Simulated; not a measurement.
# AuCs, PBE: a self-consistent calculation at fixed positions

Program: an electronic-structure code (development build), plane waves with its own PAW datasets. The cell matches entry 1510100 of the Crystallography Open Database, at 1.002 times its volume per atom.

## Input

Lengths are in Å, energies in eV and positions fractional. Keys for the starting density, mixing and convergence are left out.

```yaml
crystal:
  lattice:
    - [4.264409, 0.0, 0.0]
    - [0.0, 4.264409, 0.0]
    - [0.0, 0.0, 4.264409]
  atoms:
    - { symbol: Au, position: [0.0, 0.0, 0.0] }
    - { symbol: Cs, position: [0.5, 0.5, 0.5] }
kpoints:
  mp_grid: { grid: [4, 4, 4], shift: [0.5, 0.5, 0.5] }
magnetization:
  spin_polarized: false
scf:
  occupations: { method: gaussian, width: 0.2115 }
  lower_state_search: "off"
hamiltonian:
  pseudopotentials: { kind: paw }
  xc: pbe
basis:
  ecutwfc: 420
```

## Result

- Free energy: -18820.7278 eV per cell, -9410.3639 eV per atom (its zero depends on the PAW datasets)
- Energy extrapolated to zero smearing: -18820.7278 eV per cell
- Valence electrons: 28
- k-points at the start of the run: 4
- Spin: not polarised

Electrons near each atom are the smooth valence density's integral over a sphere (radii in Å: Au 1.40, Cs 1.40). The spheres may overlap, only waves up to 11 Å⁻¹ are summed, and the values aren't ionic charges.

| Atom | Electrons |
|---|---|
| Au 1 | 17.76 |
| Cs 2 | 6.69 |

Long-wave Fourier components of the smooth valence density, as its integral over the cell times exp(-iG·r), in electrons:

| h k l | d, Å | Re | Im |
|---|---|---|---|
| 0 0 1 | 4.264 | 9.94 | 0.00 |
| 0 1 0 | 4.264 | 9.94 | 0.00 |
| 1 0 0 | 4.264 | 9.94 | 0.00 |
| 0 1 1 | 3.015 | 14.8 | 0.00 |
| 0 1 -1 | 3.015 | 14.8 | 0.00 |
| 1 0 1 | 3.015 | 14.8 | 0.00 |
| 1 0 -1 | 3.015 | 14.8 | 0.00 |
| 1 1 0 | 3.015 | 14.8 | 0.00 |
| 1 -1 0 | 3.015 | 14.8 | 0.00 |
| 1 1 1 | 2.462 | 7.74 | 0.00 |
| 1 1 -1 | 2.462 | 7.74 | 0.00 |
| 1 -1 1 | 2.462 | 7.74 | 0.00 |
| 1 -1 -1 | 2.462 | 7.74 | 0.00 |
| 0 0 2 | 2.132 | 8.76 | 0.00 |

This state isn't known to be the ground state.
